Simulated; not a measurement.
# Sb8Rh4, a composed functional: a self-consistent calculation at fixed positions

Program: an electronic-structure code (development build), plane waves with its own PAW datasets. The cell matches entry 1540266 of the Crystallography Open Database, at 1.012 times its volume per atom.

## Input

Lengths are in Å, energies in eV and positions fractional. Keys for the starting density, mixing and convergence are left out.

```yaml
crystal:
  lattice:
    - [6.6421356, 0.0, 0.0]
    - [0.0, 6.58591098, 0.0]
    - [-3.02876002, 0.0, 5.99048222]
  atoms:
    - { symbol: Sb, position: [0.16, 0.633, 0.373] }
    - { symbol: Sb, position: [0.84, 0.133, 0.127] }
    - { symbol: Sb, position: [0.84, 0.367, 0.627] }
    - { symbol: Sb, position: [0.16, 0.867, 0.873] }
    - { symbol: Sb, position: [0.35, 0.36, 0.173] }
    - { symbol: Sb, position: [0.65, 0.86, 0.327] }
    - { symbol: Sb, position: [0.65, 0.64, 0.827] }
    - { symbol: Sb, position: [0.35, 0.14, 0.673] }
    - { symbol: Rh, position: [0.277, 0.0, 0.288] }
    - { symbol: Rh, position: [0.723, 0.5, 0.212] }
    - { symbol: Rh, position: [0.723, 0.0, 0.712] }
    - { symbol: Rh, position: [0.277, 0.5, 0.788] }
kpoints:
  mp_grid: { grid: [3, 3, 3], shift: [0.5, 0.0, 0.5] }
magnetization:
  spin_polarized: false
scf:
  occupations: { method: gaussian, width: 0.0163 }
  lower_state_search: "off"
hamiltonian:
  pseudopotentials: { kind: paw }
  xc:
    exchange: { pbe: { weight: 1.0, kappa: 0.532, mu: 0.2119 } }
    correlation: pbe
basis:
  ecutwfc: 420
```

## Result

- Free energy: -77329.5282 eV per cell, -6444.1273 eV per atom (its zero depends on the PAW datasets)
- Energy extrapolated to zero smearing: -77329.5282 eV per cell
- Valence electrons: 188
- k-points at the start of the run: 10
- Spin: not polarised

Electrons near each atom are the smooth valence density's integral over a sphere (radii in Å: Sb 1.40, Rh 1.40). The spheres may overlap, only waves up to 11 Å⁻¹ are summed, and the values aren't ionic charges.

| Atom | Electrons |
|---|---|
| Sb 1 | 13.15 |
| Sb 2 | 13.15 |
| Sb 3 | 13.15 |
| Sb 4 | 13.15 |
| Sb 5 | 13.26 |
| Sb 6 | 13.26 |
| Sb 7 | 13.26 |
| Sb 8 | 13.26 |
| Rh 9 | 16.50 |
| Rh 10 | 16.50 |
| Rh 11 | 16.50 |
| Rh 12 | 16.50 |

Long-wave Fourier components of the smooth valence density, as its integral over the cell times exp(-iG·r), in electrons:

| h k l | d, Å | Re | Im |
|---|---|---|---|
| 1 0 0 | 5.928 | -12.7 | 0.00 |
| 0 1 1 | 4.431 | -5.05 | 0.00 |
| 0 1 -1 | 4.431 | -5.05 | 0.00 |
| 1 1 0 | 4.406 | 0.16 | 0.00 |
| 1 -1 0 | 4.406 | -0.16 | 0.00 |
| 1 1 -1 | 4.305 | 34.1 | 0.00 |
| 1 -1 -1 | 4.305 | 34.1 | 0.00 |
| 1 0 -2 | 3.350 | -8.70 | 0.00 |
| 0 2 0 | 3.293 | 35.3 | 0.00 |
| 1 1 1 | 3.089 | 6.41 | 0.00 |
| 1 -1 1 | 3.089 | 6.41 | 0.00 |
| 0 0 2 | 2.995 | -59.2 | 0.00 |
| 1 1 -2 | 2.986 | 12.8 | 0.00 |
| 1 -1 -2 | 2.986 | -12.8 | 0.00 |

This state isn't known to be the ground state.
